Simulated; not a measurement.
# I2Na2O4H8, r2SCAN: a self-consistent calculation at fixed positions

Program: an electronic-structure code (development build), plane waves with its own PAW datasets. The cell is a slab in vacuum. It was generated, and needn't be a real material.

## Input

Lengths are in Å, energies in eV and positions fractional. Keys for the starting density, mixing and convergence are left out.

```yaml
crystal:
  lattice:
    - [7.241628, 0.0, 0.0]
    - [-2.568734, -5.569531, 0.0]
    - [0.0, 0.0, 22.15197746]
  atoms:
    - { symbol: I, position: [0.578775, 0.863822, 0.53367941] }
    - { symbol: I, position: [0.034312, 0.785298, 0.40184666] }
    - { symbol: Na, position: [0.21783, 0.477123, 0.6034337] }
    - { symbol: Na, position: [0.930486, 0.83567, 0.61628708] }
    - { symbol: O, position: [0.186162, 0.108093, 0.54951085] }
    - { symbol: O, position: [0.463187, 0.594235, 0.38371292] }
    - { symbol: O, position: [0.683937, 0.183941, 0.38805357] }
    - { symbol: O, position: [0.954013, 0.51464, 0.55643401] }
    - { symbol: H, position: [0.786817, 0.342933, 0.3909917] }
    - { symbol: H, position: [0.849022, 0.337802, 0.54043326] }
    - { symbol: H, position: [0.618909, 0.102958, 0.42265457] }
    - { symbol: H, position: [0.997563, 0.548684, 0.51101132] }
    - { symbol: H, position: [0.115757, 0.058402, 0.51752119] }
    - { symbol: H, position: [0.514249, 0.628319, 0.42478386] }
    - { symbol: H, position: [0.305889, 0.075661, 0.55069601] }
    - { symbol: H, position: [0.300107, 0.598842, 0.38607954] }
kpoints:
  mp_grid: { grid: [3, 3, 1], shift: [0.5, 0.0, 0.0] }
magnetization:
  spin_polarized: false
scf:
  occupations: { method: fermi_dirac, width: 0.0181 }
  lower_state_search: "off"
hamiltonian:
  pseudopotentials: { kind: paw }
  xc: r2scan
efield:
  axis: 3
  dipole_correction: true
basis:
  ecutwfc: 500
```

## Result

- Free energy: -20435.9206 eV per cell, -1277.2450 eV per atom (its zero depends on the PAW datasets)
- Energy extrapolated to zero smearing: -20435.9141 eV per cell
- Valence electrons: 84
- k-points at the start of the run: 5
- Spin: not polarised

Electrons near each atom are the smooth valence density's integral over a sphere (radii in Å: I 1.40, Na 1.40, O 0.95, H 0.66). The spheres may overlap, only waves up to 11 Å⁻¹ are summed, and the values aren't ionic charges.

| Atom | Electrons |
|---|---|
| I 1 | 15.09 |
| I 2 | 15.00 |
| Na 3 | 8.24 |
| Na 4 | 8.19 |
| O 5 | 6.13 |
| O 6 | 5.77 |
| O 7 | 6.02 |
| O 8 | 5.86 |
| H 9 | 1.09 |
| H 10 | 0.78 |
| H 11 | 1.16 |
| H 12 | 0.85 |
| H 13 | 1.40 |
| H 14 | 1.05 |
| H 15 | 1.03 |
| H 16 | 0.64 |

Long-wave Fourier components of the smooth valence density, as its integral over the cell times exp(-iG·r), in electrons:

| h k l | d, Å | Re | Im |
|---|---|---|---|
| 0 0 1 | 22.152 | -71.2 | -0.57 |
| 0 0 2 | 11.076 | 39.2 | -1.47 |
| 0 0 3 | 7.384 | -2.32 | 7.36 |
| 1 0 0 | 6.576 | 10.1 | -0.14 |
| 1 0 1 | 6.304 | -4.15 | 3.20 |
| 1 0 -1 | 6.304 | -10.4 | -3.52 |
| 1 0 2 | 5.654 | -4.83 | -3.04 |
| 1 0 -2 | 5.654 | 4.95 | 5.12 |
| 0 1 0 | 5.569 | 4.62 | 24.4 |
| 1 -1 0 | 5.548 | -0.86 | 2.42 |
| 0 0 4 | 5.538 | -24.3 | -15.7 |
| 0 1 1 | 5.401 | -3.53 | -20.6 |
| 0 1 -1 | 5.401 | -6.98 | -20.4 |
| 1 -1 1 | 5.381 | -6.25 | 1.32 |

This state isn't known to be the ground state.
